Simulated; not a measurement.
# NaCd4As3W, a composed functional: a self-consistent calculation at fixed positions

Program: an electronic-structure code (development build), plane waves with its own PAW datasets. The cell is a crystal's, with a point defect. It was generated, and needn't be a real material.

## Input

Lengths are in Å, energies in eV and positions fractional. Keys for the starting density, mixing and convergence are left out.

```yaml
crystal:
  lattice:
    - [2.363217, 3.867792, 0.021491]
    - [-2.19692, 3.771781, 0.088523]
    - [-0.224375, -2.386443, 10.98781]
  atoms:
    - { symbol: Na, position: [0.522431, 0.47414, 0.513582] }
    - { symbol: Cd, position: [0.103905, 0.095706, 0.287621] }
    - { symbol: Cd, position: [0.886082, 0.90035, 0.693502] }
    - { symbol: Cd, position: [0.325305, 0.263525, 0.896921] }
    - { symbol: Cd, position: [0.72337, 0.724272, 0.108107] }
    - { symbol: As, position: [0.26602, 0.188756, 0.669636] }
    - { symbol: As, position: [0.760934, 0.753555, 0.343269] }
    - { symbol: As, position: [0.011258, 0.933257, 0.979308] }
    - { symbol: W, position: [0.519567, 0.370392, 0.191976] }
kpoints:
  mp_grid: { grid: [5, 5, 2], shift: [0.5, 0.5, 0.0] }
magnetization:
  spin_polarized: false
scf:
  occupations: { method: fermi_dirac }
  lower_state_search: "off"
hamiltonian:
  pseudopotentials: { kind: paw }
  xc: { exchange: r2scan, correlation: pbe }
basis:
  ecutwfc: 500
```

## Result

- Free energy: -59542.7305 eV per cell, -6615.8589 eV per atom (its zero depends on the PAW datasets)
- Energy extrapolated to zero smearing: -59542.6652 eV per cell
- Valence electrons: 148
- k-points at the start of the run: 26
- Spin: not polarised

Electrons near each atom are the smooth valence density's integral over a sphere (radii in Å: Na 1.40, Cd 1.40, As 1.40, W 1.40). The spheres may overlap, only waves up to 11 Å⁻¹ are summed, and the values aren't ionic charges.

| Atom | Electrons |
|---|---|
| Na 1 | 8.25 |
| Cd 2 | 19.10 |
| Cd 3 | 18.79 |
| Cd 4 | 18.80 |
| Cd 5 | 19.13 |
| As 6 | 14.30 |
| As 7 | 14.23 |
| As 8 | 14.09 |
| W 9 | 12.53 |

Long-wave Fourier components of the smooth valence density, as its integral over the cell times exp(-iG·r), in electrons:

| h k l | d, Å | Re | Im |
|---|---|---|---|
| 0 0 1 | 11.017 | 14.6 | -10.3 |
| 0 0 2 | 5.509 | -20.5 | -8.34 |
| 1 0 0 | 3.954 | 9.17 | 3.64 |
| 1 0 -1 | 3.887 | -19.4 | -6.83 |
| 0 1 0 | 3.831 | 23.1 | -2.24 |
| 1 1 -1 | 3.778 | 21.4 | 12.6 |
| 1 1 0 | 3.743 | -16.6 | 11.1 |
| 0 1 -1 | 3.706 | -11.1 | -9.44 |
| 0 0 3 | 3.672 | 28.8 | 12.3 |
| 1 0 1 | 3.576 | 20.6 | 1.32 |
| 0 1 1 | 3.537 | 16.5 | 10.6 |
| 1 0 -2 | 3.433 | -29.3 | -4.14 |
| 1 1 -2 | 3.426 | 6.32 | 6.24 |
| 1 1 1 | 3.348 | -32.2 | 2.60 |

This state isn't known to be the ground state.
